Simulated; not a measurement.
# ScInAg2, ωPBEh: a self-consistent calculation at fixed positions

Program: an electronic-structure code (development build), plane waves with its own PAW datasets. The cell is strained, with displaced atoms. It was generated, and needn't be a real material.

## Input

Lengths are in Å, energies in eV and positions fractional. Keys for the starting density, mixing and convergence are left out.

```yaml
crystal:
  lattice:
    - [-0.011787, 3.431353, 3.448449]
    - [3.498061, 0.002064, 3.434597]
    - [3.498268, 3.417708, 0.001858]
  atoms:
    - { symbol: Sc, position: [0.438133, 0.478913, 0.551339] }
    - { symbol: In, position: [0.085269, 0.064609, 0.933978] }
    - { symbol: Ag, position: [0.242507, 0.270647, 0.224204] }
    - { symbol: Ag, position: [0.789005, 0.768356, 0.624546] }
kpoints:
  mp_grid: { grid: [3, 3, 3], shift: [0, 0, 0] }
magnetization:
  spin_polarized: false
scf:
  occupations: { method: fermi_dirac, width: 0.0195 }
hamiltonian:
  pseudopotentials: { kind: paw }
  xc: wpbeh
basis:
  ecutwfc: 420
```

## Result

The hybrid ran on the mesh above. Its free energy and density were then corrected to a 5×5×5 mesh, by adding the change that a PBE run showed between the two meshes.

- Free energy: -22918.0994 eV per cell, -5729.5248 eV per atom (its zero depends on the PAW datasets)
- Valence electrons: 62
- k-points at the start of the run: 14
- Spin: not polarised

Electrons near each atom are the smooth valence density's integral over a sphere (radii in Å: Sc 1.40, In 1.40, Ag 1.40). The spheres may overlap, only waves up to 11 Å⁻¹ are summed, and the values aren't ionic charges.

| Atom | Electrons |
|---|---|
| Sc 1 | 9.50 |
| In 2 | 11.61 |
| Ag 3 | 18.19 |
| Ag 4 | 18.18 |

Long-wave Fourier components of the smooth valence density, as the integral over the cell of the density times exp(-iG·r), in electrons:

| h k l | d, Å | Re | Im |
|---|---|---|---|
| 1 0 0 | 4.005 | 5.29 | -8.18 |
| 1 1 1 | 3.987 | 5.56 | -4.92 |
| 0 0 1 | 3.984 | -6.86 | 2.02 |
| 0 1 0 | 3.984 | 0.77 | -4.70 |
| 0 1 1 | 3.504 | -9.42 | -10.5 |
| 1 1 0 | 3.441 | -15.9 | 2.72 |
| 1 0 1 | 3.424 | -10.0 | -10.6 |
| 1 0 -1 | 2.459 | 23.4 | -12.0 |
| 1 -1 0 | 2.453 | 32.1 | 1.00 |
| 1 2 1 | 2.451 | 29.1 | -0.51 |
| 1 1 2 | 2.445 | 25.1 | 11.1 |
| 2 1 1 | 2.432 | 27.9 | 0.76 |
| 0 1 -1 | 2.421 | 25.1 | -13.4 |
| 1 -1 -1 | 2.110 | -6.55 | -1.54 |

This state isn't known to be the ground state.
